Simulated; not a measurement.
# BaMg4Si3, a composed functional: a self-consistent calculation at fixed positions

Program: an electronic-structure code (development build), plane waves with its own PAW datasets. The cell is strained, with displaced atoms. It was generated, and needn't be a real material.

## Input

Lengths are in Å, energies in eV and positions fractional. Keys for the starting density, mixing and convergence are left out.

```yaml
crystal:
  lattice:
    - [4.476682, 0.040594, 0.016964]
    - [0.040594, 4.535558, 0.064479]
    - [0.031692, 0.120457, 8.371445]
  atoms:
    - { symbol: Ba, position: [0.997059, 0.999737, 0.996059] }
    - { symbol: Mg, position: [0.004526, 0.505724, 0.309984] }
    - { symbol: Mg, position: [0.500018, 0.995939, 0.323675] }
    - { symbol: Mg, position: [0.989943, 0.492752, 0.677146] }
    - { symbol: Mg, position: [0.498106, 0.007038, 0.67733] }
    - { symbol: Si, position: [0.992602, 0.004536, 0.500526] }
    - { symbol: Si, position: [0.494894, 0.505932, 0.135173] }
    - { symbol: Si, position: [0.4947, 0.502462, 0.852187] }
kpoints:
  mp_grid: { grid: [4, 4, 2], shift: [0.0, 0.5, 0.5] }
magnetization:
  spin_polarized: false
scf:
  occupations: { method: fermi_dirac }
  lower_state_search: "off"
hamiltonian:
  pseudopotentials: { kind: paw }
  xc: { exchange: { pbe: 0.71, rpbe: 0.29 }, correlation: lyp }
basis:
  ecutwfc: 420
```

## Result

- Free energy: -15563.4139 eV per cell, -1945.4267 eV per atom (its zero depends on the PAW datasets)
- Energy extrapolated to zero smearing: -15563.3897 eV per cell
- Valence electrons: 62
- k-points at the start of the run: 16
- Spin: not polarised

Electrons near each atom are the smooth valence density's integral over a sphere (radii in Å: Ba 1.40, Mg 1.40, Si 1.40). The spheres may overlap, only waves up to 11 Å⁻¹ are summed, and the values aren't ionic charges.

| Atom | Electrons |
|---|---|
| Ba 1 | 7.45 |
| Mg 2 | 9.07 |
| Mg 3 | 9.06 |
| Mg 4 | 9.09 |
| Mg 5 | 9.09 |
| Si 6 | 3.45 |
| Si 7 | 3.45 |
| Si 8 | 3.47 |

Long-wave Fourier components of the smooth valence density, as the integral over the cell of the density times exp(-iG·r), in electrons:

| h k l | d, Å | Re | Im |
|---|---|---|---|
| 0 0 1 | 8.369 | -6.50 | 0.12 |
| 0 1 0 | 4.534 | 3.58 | -0.17 |
| 1 0 0 | 4.476 | 3.51 | 0.26 |
| 0 0 2 | 4.184 | -14.0 | -0.65 |
| 0 1 1 | 4.035 | 0.94 | 0.58 |
| 1 0 1 | 3.959 | 0.52 | -0.45 |
| 0 1 -1 | 3.939 | -1.25 | -0.05 |
| 1 0 -1 | 3.935 | 1.68 | 0.07 |
| 1 1 0 | 3.214 | -21.3 | -0.15 |
| 1 -1 0 | 3.157 | -21.5 | -0.08 |
| 0 1 2 | 3.119 | 5.81 | 1.11 |
| 1 0 2 | 3.068 | 5.02 | -0.53 |
| 1 0 -2 | 3.046 | 4.09 | 0.68 |
| 0 1 -2 | 3.032 | 7.04 | -0.99 |

This state isn't known to be the ground state.
